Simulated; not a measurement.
# Ce2C3, revPBE: a self-consistent calculation at fixed positions

Program: an electronic-structure code (development build), plane waves with its own PAW datasets. The cell is a crystal's, with a point defect. It was generated, and needn't be a real material.

## Input

Lengths are in Å, energies in eV and positions fractional. Keys for the starting density, mixing and convergence are left out.

```yaml
crystal:
  lattice:
    - [-1.903175, 1.729897, 3.235375]
    - [3.885452, 0.067369, 0.007019]
    - [2.037913, 5.406241, -3.284321]
  atoms:
    - { symbol: Ce, position: [0.98497, 0.006436, 0.006022] }
    - { symbol: Ce, position: [0.498048, 0.020001, 0.49551] }
    - { symbol: C, position: [0.102094, 0.398205, 0.300528] }
    - { symbol: C, position: [0.612933, 0.423194, 0.77947] }
    - { symbol: C, position: [0.410311, 0.611338, 0.190903] }
kpoints:
  mp_grid: { grid: [5, 5, 3], shift: [0.0, 0.0, 0.0] }
magnetization:
  spin_polarized: false
scf:
  occupations: { method: tetrahedron }
  lower_state_search: "off"
hamiltonian:
  pseudopotentials: { kind: paw }
  xc: revpbe
basis:
  ecutwfc: 420
```

## Result

- Free energy: -13920.4702 eV per cell, -2784.0940 eV per atom (its zero depends on the PAW datasets)
- Valence electrons: 36
- k-points at the start of the run: 38
- Spin: not polarised

Electrons near each atom are the smooth valence density's integral over a sphere (radii in Å: Ce 1.40, C 1.06). The spheres may overlap, only waves up to 11 Å⁻¹ are summed, and the values aren't ionic charges.

| Atom | Electrons |
|---|---|
| Ce 1 | 9.31 |
| Ce 2 | 9.30 |
| C 3 | 4.11 |
| C 4 | 3.42 |
| C 5 | 4.11 |

Long-wave Fourier components of the smooth valence density, as its integral over the cell times exp(-iG·r), in electrons:

| h k l | d, Å | Re | Im |
|---|---|---|---|
| 0 0 1 | 6.289 | 0.88 | -3.75 |
| 1 0 0 | 3.683 | -2.46 | -0.64 |
| 0 1 1 | 3.345 | 0.85 | 2.54 |
| 0 1 0 | 3.340 | 4.21 | -2.03 |
| 1 -1 -1 | 3.328 | 4.13 | 0.24 |
| 1 0 -1 | 3.251 | 12.7 | 2.88 |
| 1 -1 0 | 3.245 | 1.05 | 2.46 |
| 0 0 2 | 3.144 | 3.64 | 0.62 |
| 1 0 1 | 3.109 | 3.75 | -1.07 |
| 1 -1 -2 | 2.710 | -1.60 | -0.17 |
| 0 1 2 | 2.675 | 13.6 | -0.33 |
| 0 1 -1 | 2.668 | -1.28 | 0.12 |
| 1 -1 1 | 2.580 | 12.5 | 1.31 |
| 1 0 -2 | 2.454 | 1.54 | -0.44 |

This state isn't known to be the ground state.
